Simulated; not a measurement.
# Cu2Y2Ni2, r2SCAN: a self-consistent calculation at fixed positions

Program: an electronic-structure code (development build), plane waves with its own PAW datasets. The cell is a known structure type with other elements put in, at an estimated volume. It was generated, and needn't be a real material.

## Input

Lengths are in Å, energies in eV and positions fractional. Keys for the starting density, mixing and convergence are left out.

```yaml
crystal:
  lattice:
    - [4.023747, 0.0, 0.0]
    - [-2.011874, 3.48467, 0.0]
    - [0.0, 0.0, 7.226638]
  atoms:
    - { symbol: Cu, position: [0.3333, 0.6667, 0.25] }
    - { symbol: Cu, position: [0.6666, 0.3333, 0.75] }
    - { symbol: "Y", position: [0.0, 0.0, 0.0] }
    - { symbol: "Y", position: [0.0, 0.0, 0.5] }
    - { symbol: Ni, position: [0.3333, 0.6667, 0.75] }
    - { symbol: Ni, position: [0.6666, 0.3333, 0.25] }
kpoints:
  mp_grid: { grid: [5, 5, 3], shift: [0.0, 0.0, 0.0] }
magnetization:
  spin_polarized: false
scf:
  occupations: { method: fermi_dirac }
  lower_state_search: "off"
hamiltonian:
  pseudopotentials: { kind: paw }
  xc: r2scan
basis:
  ecutwfc: 500
```

## Result

- Free energy: -32674.1493 eV per cell, -5445.6915 eV per atom (its zero depends on the PAW datasets)
- Energy extrapolated to zero smearing: -32674.0797 eV per cell
- Valence electrons: 96
- k-points at the start of the run: 18
- Spin: not polarised

Electrons near each atom are the smooth valence density's integral over a sphere (radii in Å: Cu 1.40, Y 1.40, Ni 1.38). The spheres may overlap, only waves up to 11 Å⁻¹ are summed, and the values aren't ionic charges.

| Atom | Electrons |
|---|---|
| Cu 1 | 18.91 |
| Cu 2 | 18.91 |
| Y 3 | 8.85 |
| Y 4 | 8.85 |
| Ni 5 | 17.87 |
| Ni 6 | 17.87 |

Long-wave Fourier components of the smooth valence density, as its integral over the cell times exp(-iG·r), in electrons:

| h k l | d, Å | Re | Im |
|---|---|---|---|
| 0 0 2 | 3.613 | -48.4 | 0.00 |
| 0 1 0 | 3.485 | -17.8 | 0.00 |
| 1 -1 0 | 3.485 | -17.9 | -0.01 |
| 1 0 0 | 3.485 | -17.9 | -0.01 |
| 0 1 1 | 3.139 | 1.60 | 0.00 |
| 0 1 -1 | 3.139 | -1.60 | 0.00 |
| 1 -1 1 | 3.139 | 1.60 | 0.00 |
| 1 -1 -1 | 3.139 | -1.60 | 0.00 |
| 1 0 1 | 3.139 | -1.60 | 0.00 |
| 1 0 -1 | 3.139 | 1.60 | 0.00 |
| 0 1 2 | 2.508 | 33.9 | 0.00 |
| 0 1 -2 | 2.508 | 33.9 | 0.00 |
| 1 0 2 | 2.508 | 33.9 | 0.01 |
| 1 0 -2 | 2.508 | 33.9 | 0.01 |

This state isn't known to be the ground state.
